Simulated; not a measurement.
# Cu, r2SCAN: a self-consistent calculation at fixed positions

Program: an electronic-structure code (development build), plane waves with its own PAW datasets. The cell matches entry 4105040 of the Crystallography Open Database, at 1.079 times its volume per atom.

## Input

Lengths are in Å, energies in eV and positions fractional. Keys for the starting density, mixing and convergence are left out.

```yaml
crystal:
  lattice:
    - [0.0, 1.836768, 1.836768]
    - [1.836768, 0.0, 1.836768]
    - [1.836768, 1.836768, 0.0]
  atoms:
    - { symbol: Cu, position: [0.0, 0.0, 0.0] }
kpoints:
  mp_grid: { grid: [8, 8, 8], shift: [0.0, 0.0, 0.0] }
magnetization:
  spin_polarized: false
scf:
  occupations: { method: fermi_dirac }
  lower_state_search: "off"
hamiltonian:
  pseudopotentials: { kind: paw }
  xc: r2scan
basis:
  ecutwfc: 500
```

## Result

- Free energy: -6631.1820 eV per cell, -6631.1820 eV per atom (its zero depends on the PAW datasets)
- Energy extrapolated to zero smearing: -6631.1731 eV per cell
- Valence electrons: 19
- k-points at the start of the run: 29
- Spin: not polarised

Electrons near each atom are the smooth valence density's integral over a sphere (radii in Å: Cu 1.40). The spheres may overlap, only waves up to 11 Å⁻¹ are summed, and the values aren't ionic charges.

| Atom | Electrons |
|---|---|
| Cu 1 | 18.70 |

Long-wave Fourier components of the smooth valence density, as its integral over the cell times exp(-iG·r), in electrons:

| h k l | d, Å | Re | Im |
|---|---|---|---|
| 0 0 1 | 2.121 | 11.9 | 0.00 |
| 0 1 0 | 2.121 | 11.9 | 0.00 |
| 1 0 0 | 2.121 | 11.9 | 0.00 |
| 1 1 1 | 2.121 | 11.9 | 0.00 |
| 0 1 1 | 1.837 | 10.6 | 0.00 |
| 1 0 1 | 1.837 | 10.6 | 0.00 |
| 1 1 0 | 1.837 | 10.6 | 0.00 |
| 0 1 -1 | 1.299 | 7.13 | 0.00 |
| 1 0 -1 | 1.299 | 7.13 | 0.00 |
| 1 1 2 | 1.299 | 7.13 | 0.00 |
| 1 2 1 | 1.299 | 7.13 | 0.00 |
| 1 -1 0 | 1.299 | 7.13 | 0.00 |
| 2 1 1 | 1.299 | 7.13 | 0.00 |
| 0 1 2 | 1.108 | 5.41 | 0.00 |

This state isn't known to be the ground state.
